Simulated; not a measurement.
# Co3GdB2, PBE: a self-consistent calculation at fixed positions

Program: an electronic-structure code (development build), plane waves with its own PAW datasets. The cell is strained, with displaced atoms. It was generated, and needn't be a real material.

## Input

Lengths are in Å, energies in eV and positions fractional. Keys for the starting density, mixing and convergence are left out.

```yaml
crystal:
  lattice:
    - [2.529116, 4.402725, 0.008091]
    - [-2.526491, 4.40121, -0.021783]
    - [0.017828, -0.004717, 3.01101]
  atoms:
    - { symbol: Co, position: [0.510047, 0.48889, 0.531966] }
    - { symbol: Co, position: [0.482408, 0.014511, 0.493639] }
    - { symbol: Co, position: [0.992891, 0.506183, 0.486063] }
    - { symbol: Gd, position: [0.996306, 0.016633, 0.021617] }
    - { symbol: B, position: [0.347426, 0.350512, 0.969623] }
    - { symbol: B, position: [0.688274, 0.662553, 0.025744] }
kpoints:
  mp_grid: { grid: [4, 4, 6], shift: [0.5, 0.0, 0.5] }
magnetization:
  spin_polarized: true
scf:
  occupations: { method: fermi_dirac, width: 0.0763 }
hamiltonian:
  pseudopotentials: { kind: paw }
  xc: pbe
basis:
  ecutwfc: 420
```

## Result

- Free energy: -25024.9395 eV per cell, -4170.8233 eV per atom (its zero depends on the PAW datasets)
- Energy extrapolated to zero smearing: -25024.9012 eV per cell
- Valence electrons: 75
- k-points at the start of the run: 48
- Spin: collinear
- Total spin moment of the cell: about 6.9 μB

Electrons near each atom are the smooth valence density's integral over a sphere (radii in Å: Co 1.39, Gd 1.40, B 1.15). The spheres may overlap, only waves up to 11 Å⁻¹ are summed, and the values aren't ionic charges. The spin moments are the program's own, from other spheres that don't overlap.

| Atom | Electrons | Spin moment, μB |
|---|---|---|
| Co 1 | 17.41 | -0.09 |
| Co 2 | 17.23 | -0.01 |
| Co 3 | 17.36 | -0.07 |
| Gd 4 | 15.89 | 6.92 |
| B 5 | 3.09 | -0.01 |
| B 6 | 3.01 | -0.01 |

Long-wave Fourier components of the smooth valence density, as its integral over the cell times exp(-iG·r), in electrons:

| h k l | d, Å | Re | Im |
|---|---|---|---|
| 1 1 0 | 4.402 | -3.05 | -1.07 |
| 1 0 0 | 4.385 | -3.00 | 0.52 |
| 0 1 0 | 4.383 | -3.52 | -3.12 |
| 0 0 1 | 3.011 | -24.5 | -0.46 |
| 2 1 0 | 2.539 | -0.87 | 0.43 |
| 1 2 0 | 2.537 | -0.86 | -2.48 |
| 1 -1 0 | 2.528 | -0.65 | -3.82 |
| 0 1 -1 | 2.495 | 18.2 | 3.46 |
| 1 0 1 | 2.492 | 18.9 | -3.72 |
| 1 1 -1 | 2.489 | 19.6 | -2.96 |
| 1 1 1 | 2.482 | 18.7 | 2.25 |
| 1 0 -1 | 2.472 | 18.4 | 4.37 |
| 0 1 1 | 2.468 | 18.8 | -2.38 |
| 2 2 0 | 2.201 | 37.5 | -0.25 |

This state isn't known to be the ground state.
